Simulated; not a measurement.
# Ag2K2S8, LDA: a self-consistent calculation at fixed positions

Program: an electronic-structure code (development build), plane waves with its own PAW datasets. The cell is a known structure type with other elements put in, then strained and with its atoms displaced. It was generated, and needn't be a real material.

## Input

Lengths are in Å, energies in eV and positions fractional. Keys for the starting density, mixing and convergence are left out.

```yaml
crystal:
  lattice:
    - [-0.024042, 6.684448, 0.104419]
    - [6.59706, -0.024042, -0.163646]
    - [3.448182, 3.227043, -6.40527]
  atoms:
    - { symbol: Ag, position: [0.495048, 0.987856, 0.001189] }
    - { symbol: Ag, position: [0.996913, 0.502382, 0.995906] }
    - { symbol: K, position: [0.248572, 0.243505, 0.504056] }
    - { symbol: K, position: [0.725343, 0.745861, 0.506134] }
    - { symbol: S, position: [0.77961, 0.285193, 0.768601] }
    - { symbol: S, position: [0.280615, 0.453571, 0.767266] }
    - { symbol: S, position: [0.454919, 0.942745, 0.773495] }
    - { symbol: S, position: [0.976477, 0.772374, 0.769977] }
    - { symbol: S, position: [0.731978, 0.547382, 0.223698] }
    - { symbol: S, position: [0.205826, 0.708982, 0.230652] }
    - { symbol: S, position: [0.04614, 0.210463, 0.231198] }
    - { symbol: S, position: [0.544087, 0.03537, 0.224892] }
kpoints:
  mp_grid: { grid: [3, 3, 3], shift: [0.0, 0.0, 0.5] }
magnetization:
  spin_polarized: false
scf:
  occupations: { method: methfessel_paxton, width: 0.0211 }
  lower_state_search: "off"
hamiltonian:
  pseudopotentials: { kind: paw }
  xc: lda
basis:
  ecutwfc: 420
```

## Result

- Free energy: -24856.8519 eV per cell, -2071.4043 eV per atom (its zero depends on the PAW datasets)
- Energy extrapolated to zero smearing: -24856.8518 eV per cell
- Valence electrons: 104
- k-points at the start of the run: 14
- Spin: not polarised

Electrons near each atom are the smooth valence density's integral over a sphere (radii in Å: Ag 1.40, K 1.40, S 1.32). The spheres may overlap, only waves up to 11 Å⁻¹ are summed, and the values aren't ionic charges.

| Atom | Electrons |
|---|---|
| Ag 1 | 19.13 |
| Ag 2 | 19.31 |
| K 3 | 7.93 |
| K 4 | 7.94 |
| S 5 | 5.16 |
| S 6 | 5.16 |
| S 7 | 5.31 |
| S 8 | 5.64 |
| S 9 | 5.24 |
| S 10 | 5.20 |
| S 11 | 5.22 |
| S 12 | 5.29 |

Long-wave Fourier components of the smooth valence density, as its integral over the cell times exp(-iG·r), in electrons:

| h k l | d, Å | Re | Im |
|---|---|---|---|
| 0 0 1 | 6.367 | 24.1 | 0.84 |
| 1 0 0 | 5.995 | -0.22 | -0.82 |
| 0 1 1 | 5.976 | -0.16 | 0.63 |
| 1 0 1 | 5.841 | 1.45 | -0.07 |
| 0 1 0 | 5.737 | -0.36 | 2.21 |
| 1 -1 0 | 4.706 | -27.7 | 0.61 |
| 1 1 1 | 4.678 | -26.4 | -0.02 |
| 1 -1 -1 | 3.894 | -42.5 | -0.20 |
| 1 1 2 | 3.794 | -41.7 | -2.50 |
| 1 1 0 | 3.746 | -41.1 | -2.96 |
| 1 -1 1 | 3.684 | -41.1 | -1.07 |
| 0 1 2 | 3.653 | 0.49 | 0.12 |
| 1 0 -1 | 3.635 | 0.32 | 0.09 |
| 1 0 2 | 3.533 | -0.95 | 1.25 |

This state isn't known to be the ground state.
